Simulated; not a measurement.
# Rh2GdIn, a composed functional: a self-consistent calculation at fixed positions

Program: an electronic-structure code (development build), plane waves with its own PAW datasets. The cell is a known structure type with other elements put in, then strained and with its atoms displaced. It was generated, and needn't be a real material.

## Input

Lengths are in Å, energies in eV and positions fractional. Keys for the starting density, mixing and convergence are left out.

```yaml
crystal:
  lattice:
    - [-0.010521, 3.442394, 3.404272]
    - [3.216643, 0.059291, 3.33446]
    - [3.340362, 3.496302, -0.064428]
  atoms:
    - { symbol: Rh, position: [0.283288, 0.271691, 0.230813], spin: 1.0 }
    - { symbol: Rh, position: [0.759755, 0.705371, 0.75719], spin: -1.0 }
    - { symbol: Gd, position: [0.988149, 0.989009, 0.996798], spin: 7.0 }
    - { symbol: In, position: [0.530175, 0.490795, 0.478122] }
kpoints:
  mp_grid: { grid: [3, 3, 3], shift: [0, 0, 0] }
magnetization:
  spin_polarized: true
scf:
  occupations: { method: fermi_dirac }
hamiltonian:
  pseudopotentials: { kind: paw }
  xc:
    exchange: pbe
    correlation: pbe
    exx: { coeff: 0.253, omega: 0.127 }
basis:
  ecutwfc: 420
```

## Result

The hybrid ran on the mesh above. Its free energy and density were then corrected to a 5×5×5 mesh, by adding the change that a PBE run showed between the two meshes.

- Free energy: -27749.3085 eV per cell, -6937.3271 eV per atom (its zero depends on the PAW datasets)
- Valence electrons: 65
- k-points at the start of the run: 14
- Spin: collinear
- Total spin moment of the cell: about 7.1 μB

Electrons near each atom are the smooth valence density's integral over a sphere (radii in Å: Rh 1.40, Gd 1.40, In 1.40). The spheres may overlap, only waves up to 11 Å⁻¹ are summed, and the values aren't ionic charges. The spin moments are the program's own, from other spheres that don't overlap.

| Atom | Electrons | Spin moment, μB |
|---|---|---|
| Rh 1 | 16.27 | -0.17 |
| Rh 2 | 16.26 | -0.17 |
| Gd 3 | 15.84 | 7.05 |
| In 4 | 11.53 | 0.02 |

Long-wave Fourier components of the smooth valence density, as its integral over the cell times exp(-iG·r), in electrons:

| h k l | d, Å | Re | Im |
|---|---|---|---|
| 0 0 1 | 3.990 | 5.72 | -0.94 |
| 1 0 0 | 3.905 | 1.64 | 2.93 |
| 1 1 1 | 3.886 | 8.37 | 1.87 |
| 0 1 0 | 3.795 | -1.94 | -0.05 |
| 1 0 1 | 3.438 | -3.84 | 3.00 |
| 1 1 0 | 3.400 | -3.06 | 1.98 |
| 0 1 1 | 3.280 | -3.67 | 0.07 |
| 2 1 1 | 2.421 | 30.5 | -1.81 |
| 1 1 2 | 2.414 | 31.4 | 2.59 |
| 0 1 -1 | 2.414 | 30.8 | 0.50 |
| 1 0 -1 | 2.409 | 30.8 | -4.42 |
| 1 -1 0 | 2.334 | 29.6 | -4.76 |
| 1 2 1 | 2.314 | 28.5 | 2.89 |
| 1 0 2 | 2.089 | 0.55 | 0.46 |

This state isn't known to be the ground state.
